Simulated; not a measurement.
# NaF11Y2Pd, PBE: a self-consistent calculation at fixed positions

Program: an electronic-structure code (development build), plane waves with its own PAW datasets. The cell is a known structure type with other elements put in, then strained and with its atoms displaced. It was generated, and needn't be a real material.

## Input

Lengths are in Å, energies in eV and positions fractional. Keys for the starting density, mixing and convergence are left out.

```yaml
crystal:
  lattice:
    - [6.066692, -2.099054, 5.217561]
    - [-0.833121, 6.057562, -0.009919]
    - [-2.322755, -2.117027, 5.236886]
  atoms:
    - { symbol: Na, position: [0.992052, 0.005347, 0.011621] }
    - { symbol: F, position: [0.346604, 0.742892, 0.268699] }
    - { symbol: F, position: [0.647942, 0.258142, 0.724912] }
    - { symbol: F, position: [0.510582, 0.516126, 0.485701] }
    - { symbol: F, position: [0.704427, 0.208844, 0.226451] }
    - { symbol: F, position: [0.291384, 0.787538, 0.7832] }
    - { symbol: "Y", position: [0.226354, 0.494531, 0.496246] }
    - { symbol: "Y", position: [0.7636, 0.493206, 0.500706] }
    - { symbol: Pd, position: [0.498485, 0.996681, 0.996087] }
    - { symbol: F, position: [0.002425, 0.327591, 0.329232] }
    - { symbol: F, position: [0.004313, 0.674755, 0.664277] }
    - { symbol: F, position: [0.305077, 0.221285, 0.197407] }
    - { symbol: F, position: [0.692503, 0.77676, 0.798524] }
    - { symbol: F, position: [0.111261, 0.274027, 0.733205] }
    - { symbol: F, position: [0.884207, 0.727893, 0.271044] }
kpoints:
  mp_grid: { grid: [3, 3, 3], shift: [0.0, 0.0, 0.0] }
magnetization:
  spin_polarized: false
scf:
  occupations: { method: cold, width: 0.0497 }
  lower_state_search: "off"
hamiltonian:
  pseudopotentials: { kind: paw }
  xc: pbe
basis:
  ecutwfc: 420
```

## Result

- Free energy: -25058.3840 eV per cell, -1670.5589 eV per atom (its zero depends on the PAW datasets)
- Energy extrapolated to zero smearing: -25058.3882 eV per cell
- Valence electrons: 126
- k-points at the start of the run: 14
- Spin: not polarised

Electrons near each atom are the smooth valence density's integral over a sphere (radii in Å: Na 1.40, F 0.96, Y 1.40, Pd 1.40). The spheres may overlap, only waves up to 11 Å⁻¹ are summed, and the values aren't ionic charges.

| Atom | Electrons |
|---|---|
| Na 1 | 8.19 |
| F 2 | 6.62 |
| F 3 | 6.65 |
| F 4 | 6.71 |
| F 5 | 6.64 |
| F 6 | 6.60 |
| Y 7 | 9.18 |
| Y 8 | 9.25 |
| Pd 9 | 16.43 |
| F 10 | 6.70 |
| F 11 | 6.68 |
| F 12 | 6.62 |
| F 13 | 6.61 |
| F 14 | 6.68 |
| F 15 | 6.66 |

Long-wave Fourier components of the smooth valence density, as its integral over the cell times exp(-iG·r), in electrons:

| h k l | d, Å | Re | Im |
|---|---|---|---|
| 1 0 0 | 7.442 | -4.95 | 0.42 |
| 0 1 0 | 5.614 | -3.19 | 0.20 |
| 0 0 1 | 5.613 | -3.57 | -1.15 |
| 1 -1 0 | 5.239 | -13.5 | 1.08 |
| 1 0 1 | 5.227 | -12.4 | -1.43 |
| 1 -1 1 | 4.840 | -6.07 | -0.49 |
| 0 1 -1 | 4.420 | 55.2 | -0.27 |
| 1 0 -1 | 3.985 | -8.57 | -0.53 |
| 1 1 0 | 3.980 | -7.70 | -1.13 |
| 2 -1 1 | 3.771 | 1.90 | 0.43 |
| 2 0 0 | 3.721 | 4.40 | -1.66 |
| 0 1 1 | 3.634 | 34.5 | 0.26 |
| 2 -1 0 | 3.598 | 37.4 | 2.40 |
| 2 0 1 | 3.591 | 39.9 | 2.99 |

This state isn't known to be the ground state.
